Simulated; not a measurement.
# K4Fe8S12, r2SCAN: a self-consistent calculation at fixed positions

Program: an electronic-structure code (development build), plane waves with its own PAW datasets. The cell is disordered. It was generated, and needn't be a real material.

## Input

Lengths are in Å, energies in eV and positions fractional. Keys for the starting density, mixing and convergence are left out.

```yaml
crystal:
  lattice:
    - [8.25888, 0.822316, -1.469957]
    - [-3.047627, 7.820625, -0.640739]
    - [0.523114, -2.378643, 8.507958]
  atoms:
    - { symbol: K, position: [0.859339, 0.558992, 0.029819] }
    - { symbol: K, position: [0.844922, 0.422056, 0.390059] }
    - { symbol: K, position: [0.260869, 0.699343, 0.386626] }
    - { symbol: K, position: [0.434479, 0.274052, 0.08244] }
    - { symbol: Fe, position: [0.497971, 0.633326, 0.002656] }
    - { symbol: Fe, position: [0.520006, 0.421001, 0.684273] }
    - { symbol: Fe, position: [0.907393, 0.838909, 0.616281] }
    - { symbol: Fe, position: [0.275053, 0.085427, 0.663838] }
    - { symbol: Fe, position: [0.107831, 0.687598, 0.757956] }
    - { symbol: Fe, position: [0.660534, 0.995252, 0.196003] }
    - { symbol: Fe, position: [0.167903, 0.363218, 0.628211] }
    - { symbol: Fe, position: [0.972572, 0.013894, 0.404205] }
    - { symbol: S, position: [0.603637, 0.18797, 0.789789] }
    - { symbol: S, position: [0.621601, 0.904959, 0.602226] }
    - { symbol: S, position: [0.190801, 0.471813, 0.007317] }
    - { symbol: S, position: [0.955884, 0.894008, 0.94193] }
    - { symbol: S, position: [0.67736, 0.758508, 0.327878] }
    - { symbol: S, position: [0.220007, 0.087136, 0.26431] }
    - { symbol: S, position: [0.861953, 0.109608, 0.843522] }
    - { symbol: S, position: [0.040464, 0.272048, 0.128897] }
    - { symbol: S, position: [0.838655, 0.292717, 0.67517] }
    - { symbol: S, position: [0.649322, 0.773865, 0.812044] }
    - { symbol: S, position: [0.227777, 0.794414, 0.079038] }
    - { symbol: S, position: [0.423928, 0.881456, 0.916594] }
kpoints:
  mp_grid: { grid: [3, 3, 3], shift: [0.5, 0.5, 0.5] }
magnetization:
  spin_polarized: false
scf:
  occupations: { method: fermi_dirac }
  lower_state_search: "off"
hamiltonian:
  pseudopotentials: { kind: paw }
  xc: r2scan
basis:
  ecutwfc: 500
```

## Result

- Free energy: -52896.4300 eV per cell, -2204.0179 eV per atom (its zero depends on the PAW datasets)
- Energy extrapolated to zero smearing: -52895.6828 eV per cell
- Valence electrons: 236
- k-points at the start of the run: 14
- Spin: not polarised

Electrons near each atom are the smooth valence density's integral over a sphere (radii in Å: K 1.40, Fe 1.40, S 1.32). The spheres may overlap, only waves up to 11 Å⁻¹ are summed, and the values aren't ionic charges.

| Atom | Electrons |
|---|---|
| K 1 | 7.89 |
| K 2 | 7.87 |
| K 3 | 7.84 |
| K 4 | 7.87 |
| Fe 5 | 15.14 |
| Fe 6 | 15.01 |
| Fe 7 | 15.15 |
| Fe 8 | 14.95 |
| Fe 9 | 15.09 |
| Fe 10 | 14.98 |
| Fe 11 | 14.99 |
| Fe 12 | 15.03 |
| S 13 | 5.26 |
| S 14 | 5.23 |
| S 15 | 5.18 |
| S 16 | 5.13 |
| S 17 | 5.17 |
| S 18 | 5.07 |
| S 19 | 5.18 |
| S 20 | 5.13 |
| S 21 | 5.14 |
| S 22 | 5.16 |
| S 23 | 5.18 |
| S 24 | 5.18 |

Long-wave Fourier components of the smooth valence density, as the integral over the cell of the density times exp(-iG·r), in electrons:

| h k l | d, Å | Re | Im |
|---|---|---|---|
| 0 0 1 | 8.056 | -4.64 | 34.5 |
| 1 0 0 | 7.912 | 9.99 | -3.96 |
| 0 1 0 | 7.488 | 12.0 | 12.6 |
| 0 1 -1 | 7.043 | -17.8 | 31.0 |
| 1 -1 0 | 6.593 | 23.3 | 9.99 |
| 1 0 -1 | 6.495 | -47.4 | 0.50 |
| 1 -1 1 | 5.504 | 4.75 | 18.3 |
| 1 0 1 | 5.060 | -13.7 | 5.31 |
| 1 1 -1 | 5.046 | 17.3 | -7.40 |
| 1 -1 -1 | 4.777 | -38.8 | -0.58 |
| 1 1 0 | 4.734 | 3.59 | 17.9 |
| 0 1 1 | 4.646 | -14.9 | -3.76 |
| 0 1 -2 | 4.331 | 6.70 | 7.73 |
| 2 -1 0 | 4.078 | -14.9 | -0.96 |

This state isn't known to be the ground state. Spin polarisation was switched off, and a magnetic state may lie much lower.
